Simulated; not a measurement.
# Sc4Fe8, r2SCAN: a self-consistent calculation at fixed positions

Program: an electronic-structure code (development build), plane waves with its own PAW datasets. The cell is a slab in vacuum. It was generated, and needn't be a real material.

## Input

Lengths are in Å, energies in eV and positions fractional. Keys for the starting density, mixing and convergence are left out.

```yaml
crystal:
  lattice:
    - [4.843688, 0.0, 0.0]
    - [2.426137, 4.166711, 0.0]
    - [0.0, 0.0, 23.46017095]
  atoms:
    - { symbol: Sc, position: [0.18909, 0.22141, 0.42943982] }
    - { symbol: Sc, position: [0.517582, 0.515698, 0.59576411] }
    - { symbol: Sc, position: [0.536618, 0.500694, 0.4738113] }
    - { symbol: Sc, position: [0.848443, 0.853461, 0.6376838] }
    - { symbol: Fe, position: [0.682524, 0.696767, 0.36381367] }
    - { symbol: Fe, position: [0.00085, 0.045878, 0.53249497] }
    - { symbol: Fe, position: [0.167665, 0.70016, 0.3623162] }
    - { symbol: Fe, position: [0.527672, 0.029241, 0.5334366] }
    - { symbol: Fe, position: [0.862947, 0.838201, 0.44342462] }
    - { symbol: Fe, position: [0.20912, 0.183457, 0.61753741] }
    - { symbol: Fe, position: [0.692874, 0.202254, 0.36620792] }
    - { symbol: Fe, position: [0.990616, 0.561211, 0.53346706] }
kpoints:
  mp_grid: { grid: [4, 4, 1], shift: [0.5, 0.0, 0.0] }
magnetization:
  spin_polarized: false
scf:
  occupations: { method: cold, width: 0.0114 }
  lower_state_search: "off"
hamiltonian:
  pseudopotentials: { kind: paw }
  xc: r2scan
efield:
  axis: 3
  dipole_correction: true
basis:
  ecutwfc: 500
```

## Result

- Free energy: -44438.5628 eV per cell, -3703.2136 eV per atom (its zero depends on the PAW datasets)
- Energy extrapolated to zero smearing: -44438.5630 eV per cell
- Valence electrons: 172
- k-points at the start of the run: 8
- Spin: not polarised

Electrons near each atom are the smooth valence density's integral over a sphere (radii in Å: Sc 1.40, Fe 1.40). The spheres may overlap, only waves up to 11 Å⁻¹ are summed, and the values aren't ionic charges.

| Atom | Electrons |
|---|---|
| Sc 1 | 9.74 |
| Sc 2 | 9.71 |
| Sc 3 | 9.79 |
| Sc 4 | 9.58 |
| Fe 5 | 15.81 |
| Fe 6 | 16.14 |
| Fe 7 | 15.81 |
| Fe 8 | 16.22 |
| Fe 9 | 16.22 |
| Fe 10 | 15.76 |
| Fe 11 | 15.83 |
| Fe 12 | 16.21 |

Long-wave Fourier components of the smooth valence density, as the integral over the cell of the density times exp(-iG·r), in electrons:

| h k l | d, Å | Re | Im |
|---|---|---|---|
| 0 0 1 | 23.460 | -141 | -13.0 |
| 0 0 2 | 11.730 | 68.5 | 13.4 |
| 0 0 3 | 7.820 | 2.40 | 1.08 |
| 0 0 4 | 5.865 | -34.8 | -21.0 |
| 0 0 5 | 4.692 | 22.6 | 32.6 |
| 1 1 0 | 4.190 | -10.6 | 18.0 |
| 1 0 0 | 4.186 | 13.9 | 14.9 |
| 0 1 0 | 4.167 | 11.7 | 9.51 |
| 1 1 1 | 4.124 | 19.3 | -25.6 |
| 1 1 -1 | 4.124 | 1.89 | -3.08 |
| 1 0 1 | 4.121 | 0.09 | -8.17 |
| 1 0 -1 | 4.121 | -25.8 | -15.1 |
| 0 1 1 | 4.103 | 2.52 | 1.19 |
| 0 1 -1 | 4.103 | -24.2 | -13.1 |

This state isn't known to be the ground state. Spin polarisation was switched off, and a magnetic state may lie much lower.
